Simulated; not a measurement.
# ZnI2, PBE: a self-consistent calculation at fixed positions

Program: an electronic-structure code (development build), plane waves with its own PAW datasets. The cell is a known structure type with other elements put in, at an estimated volume. It was generated, and needn't be a real material.

## Input

Lengths are in Å, energies in eV and positions fractional. Keys for the starting density, mixing and convergence are left out.

```yaml
crystal:
  lattice:
    - [4.134687, 0.0, 0.0]
    - [-2.067343, 3.580748, 0.0]
    - [0.0, 0.0, 6.778501]
  atoms:
    - { symbol: Zn, position: [0.0, 0.0, 0.0] }
    - { symbol: I, position: [0.33333, 0.66667, 0.25] }
    - { symbol: I, position: [0.66667, 0.33333, 0.75] }
kpoints:
  mp_grid: { grid: [5, 5, 3], shift: [0.0, 0.0, 0.0] }
magnetization:
  spin_polarized: false
scf:
  occupations: { method: gaussian, width: 0.0112 }
  lower_state_search: "off"
hamiltonian:
  pseudopotentials: { kind: paw }
  xc: pbe
basis:
  ecutwfc: 420
```

## Result

- Free energy: -18346.1986 eV per cell, -6115.3995 eV per atom (its zero depends on the PAW datasets)
- Energy extrapolated to zero smearing: -18346.1986 eV per cell
- Valence electrons: 46
- k-points at the start of the run: 12
- Spin: not polarised

Electrons near each atom are the smooth valence density's integral over a sphere (radii in Å: Zn 1.40, I 1.40). The spheres may overlap, only waves up to 11 Å⁻¹ are summed, and the values aren't ionic charges.

| Atom | Electrons |
|---|---|
| Zn 1 | 10.88 |
| I 2 | 15.07 |
| I 3 | 15.07 |

Long-wave Fourier components of the smooth valence density, as the integral over the cell of the density times exp(-iG·r), in electrons:

| h k l | d, Å | Re | Im |
|---|---|---|---|
| 0 0 1 | 6.779 | 10.9 | 0.00 |
| 0 1 0 | 3.581 | -2.48 | 0.00 |
| 1 0 0 | 3.581 | -2.48 | 0.00 |
| 1 -1 0 | 3.581 | -2.48 | 0.00 |
| 0 0 2 | 3.389 | -13.4 | 0.00 |
| 1 -1 1 | 3.166 | 26.9 | 0.00 |
| 1 -1 -1 | 3.166 | -9.75 | 0.00 |
| 0 1 1 | 3.166 | 26.9 | 0.00 |
| 0 1 -1 | 3.166 | -9.75 | 0.00 |
| 1 0 1 | 3.166 | -9.75 | 0.00 |
| 1 0 -1 | 3.166 | 26.9 | 0.00 |
| 0 1 2 | 2.462 | 15.8 | 0.00 |
| 0 1 -2 | 2.462 | 15.7 | 0.00 |
| 1 0 2 | 2.462 | 15.7 | 0.00 |

This state isn't known to be the ground state.
